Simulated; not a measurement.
# CrF6K2Na, PBE: a self-consistent calculation at fixed positions

Program: an electronic-structure code (development build), plane waves with its own PAW datasets. The cell is a slab in vacuum. It was generated, and needn't be a real material.

## Input

Lengths are in Å, energies in eV and positions fractional. Keys for the starting density, mixing and convergence are left out.

```yaml
crystal:
  lattice:
    - [5.930748, 0.0, 0.0]
    - [2.920733, -4.994526, 0.0]
    - [0.0, 0.0, 15.074129]
  atoms:
    - { symbol: Cr, position: [0.300596, 0.289133, 0.2843] }
    - { symbol: F, position: [0.829067, 0.25252, 0.033617] }
    - { symbol: F, position: [0.445028, 0.454698, 0.205203] }
    - { symbol: F, position: [0.460821, 0.98916, 0.200221] }
    - { symbol: F, position: [0.807252, 0.823656, 0.03144] }
    - { symbol: F, position: [0.29158, 0.783838, 0.042796] }
    - { symbol: F, position: [0.013894, 0.416521, 0.199712] }
    - { symbol: K, position: [0.326452, 0.287115, 0.044444] }
    - { symbol: K, position: [0.981154, 0.948812, 0.210666] }
    - { symbol: Na, position: [0.640325, 0.644324, 0.120729] }
kpoints:
  mp_grid: { grid: [4, 4, 1], shift: [0.0, 0.5, 0.0] }
magnetization:
  spin_polarized: false
scf:
  occupations: { method: fermi_dirac }
  lower_state_search: "off"
hamiltonian:
  pseudopotentials: { kind: paw }
  xc: pbe
basis:
  ecutwfc: 420
```

## Result

- Free energy: -12789.3107 eV per cell, -1278.9311 eV per atom (its zero depends on the PAW datasets)
- Energy extrapolated to zero smearing: -12789.0082 eV per cell
- Valence electrons: 83
- k-points at the start of the run: 8
- Spin: not polarised

Electrons near each atom are the smooth valence density's integral over a sphere (radii in Å: Cr 1.40, F 0.96, K 1.40, Na 1.40). The spheres may overlap, only waves up to 11 Å⁻¹ are summed, and the values aren't ionic charges.

| Atom | Electrons |
|---|---|
| Cr 1 | 13.29 |
| F 2 | 6.51 |
| F 3 | 6.66 |
| F 4 | 6.67 |
| F 5 | 6.54 |
| F 6 | 6.56 |
| F 7 | 6.67 |
| K 8 | 7.81 |
| K 9 | 7.80 |
| Na 10 | 8.59 |

Long-wave Fourier components of the smooth valence density, as its integral over the cell times exp(-iG·r), in electrons:

| h k l | d, Å | Re | Im |
|---|---|---|---|
| 0 0 1 | 15.074 | 41.0 | -54.6 |
| 0 0 2 | 7.537 | -9.53 | -31.7 |
| 1 0 0 | 5.120 | -7.22 | -9.25 |
| 1 1 0 | 5.080 | -10.3 | 3.73 |
| 0 0 3 | 5.025 | 1.65 | 3.13 |
| 0 1 0 | 4.995 | -3.88 | -8.56 |
| 1 0 1 | 4.848 | -13.0 | 11.6 |
| 1 0 -1 | 4.848 | 8.86 | -1.05 |
| 1 1 1 | 4.814 | 5.50 | 7.23 |
| 1 1 -1 | 4.814 | -1.43 | -14.2 |
| 0 1 1 | 4.741 | -9.50 | 9.59 |
| 0 1 -1 | 4.741 | 9.24 | 0.65 |
| 1 0 2 | 4.235 | 9.52 | 16.7 |
| 1 0 -2 | 4.235 | -3.37 | 9.42 |

This state isn't known to be the ground state.
